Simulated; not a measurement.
# Sr4Fe2F2I6, r2SCAN: a self-consistent calculation at fixed positions

Program: an electronic-structure code (development build), plane waves with its own PAW datasets. The cell is a known structure type with other elements put in, at an estimated volume. It was generated, and needn't be a real material.

## Input

Lengths are in Å, energies in eV and positions fractional. Keys for the starting density, mixing and convergence are left out.

```yaml
crystal:
  lattice:
    - [4.878909, 0.0, 0.0]
    - [0.0, 4.878909, 0.0]
    - [0.0, 0.0, 16.624702]
  atoms:
    - { symbol: Sr, position: [0.25, 0.25, 0.1219] }
    - { symbol: Sr, position: [0.75, 0.75, 0.8781] }
    - { symbol: Sr, position: [0.25, 0.25, 0.39498] }
    - { symbol: Sr, position: [0.75, 0.75, 0.60502] }
    - { symbol: Fe, position: [0.75, 0.75, 0.27216] }
    - { symbol: Fe, position: [0.25, 0.25, 0.72784] }
    - { symbol: F, position: [0.75, 0.75, 0.0674] }
    - { symbol: F, position: [0.25, 0.25, 0.9326] }
    - { symbol: I, position: [0.25, 0.75, 0.2461] }
    - { symbol: I, position: [0.75, 0.25, 0.2461] }
    - { symbol: I, position: [0.75, 0.25, 0.7539] }
    - { symbol: I, position: [0.25, 0.75, 0.7539] }
    - { symbol: I, position: [0.75, 0.75, 0.4188] }
    - { symbol: I, position: [0.25, 0.25, 0.5812] }
kpoints:
  mp_grid: { grid: [4, 4, 1], shift: [0.5, 0.5, 0.0] }
magnetization:
  spin_polarized: false
scf:
  occupations: { method: fermi_dirac }
  lower_state_search: "off"
hamiltonian:
  pseudopotentials: { kind: paw }
  xc: r2scan
basis:
  ecutwfc: 500
```

## Result

- Free energy: -69986.2733 eV per cell, -4999.0195 eV per atom (its zero depends on the PAW datasets)
- Energy extrapolated to zero smearing: -69986.1065 eV per cell
- Valence electrons: 188
- k-points at the start of the run: 3
- Spin: not polarised

Electrons near each atom are the smooth valence density's integral over a sphere (radii in Å: Sr 1.40, Fe 1.40, F 0.96, I 1.40). The spheres may overlap, only waves up to 11 Å⁻¹ are summed, and the values aren't ionic charges.

| Atom | Electrons |
|---|---|
| Sr 1 | 7.95 |
| Sr 2 | 7.95 |
| Sr 3 | 8.01 |
| Sr 4 | 8.01 |
| Fe 5 | 16.19 |
| Fe 6 | 16.19 |
| F 7 | 6.63 |
| F 8 | 6.63 |
| I 9 | 15.37 |
| I 10 | 15.37 |
| I 11 | 15.37 |
| I 12 | 15.37 |
| I 13 | 15.26 |
| I 14 | 15.26 |

Long-wave Fourier components of the smooth valence density, as its integral over the cell times exp(-iG·r), in electrons:

| h k l | d, Å | Re | Im |
|---|---|---|---|
| 0 0 1 | 16.625 | -20.4 | 0.00 |
| 0 0 2 | 8.312 | -61.6 | 0.00 |
| 0 0 3 | 5.542 | 6.19 | 0.00 |
| 0 1 1 | 4.681 | 28.3 | 0.00 |
| 0 1 -1 | 4.681 | -28.3 | 0.00 |
| 1 0 1 | 4.681 | 28.3 | 0.00 |
| 1 0 -1 | 4.681 | -28.3 | 0.00 |
| 0 1 2 | 4.208 | -19.8 | 0.00 |
| 0 1 -2 | 4.208 | 19.8 | 0.00 |
| 1 0 2 | 4.208 | -19.8 | 0.00 |
| 1 0 -2 | 4.208 | 19.8 | 0.00 |
| 0 0 4 | 4.156 | 37.0 | 0.00 |
| 0 1 3 | 3.662 | -6.54 | 0.00 |
| 0 1 -3 | 3.662 | 6.54 | 0.00 |

This state isn't known to be the ground state.
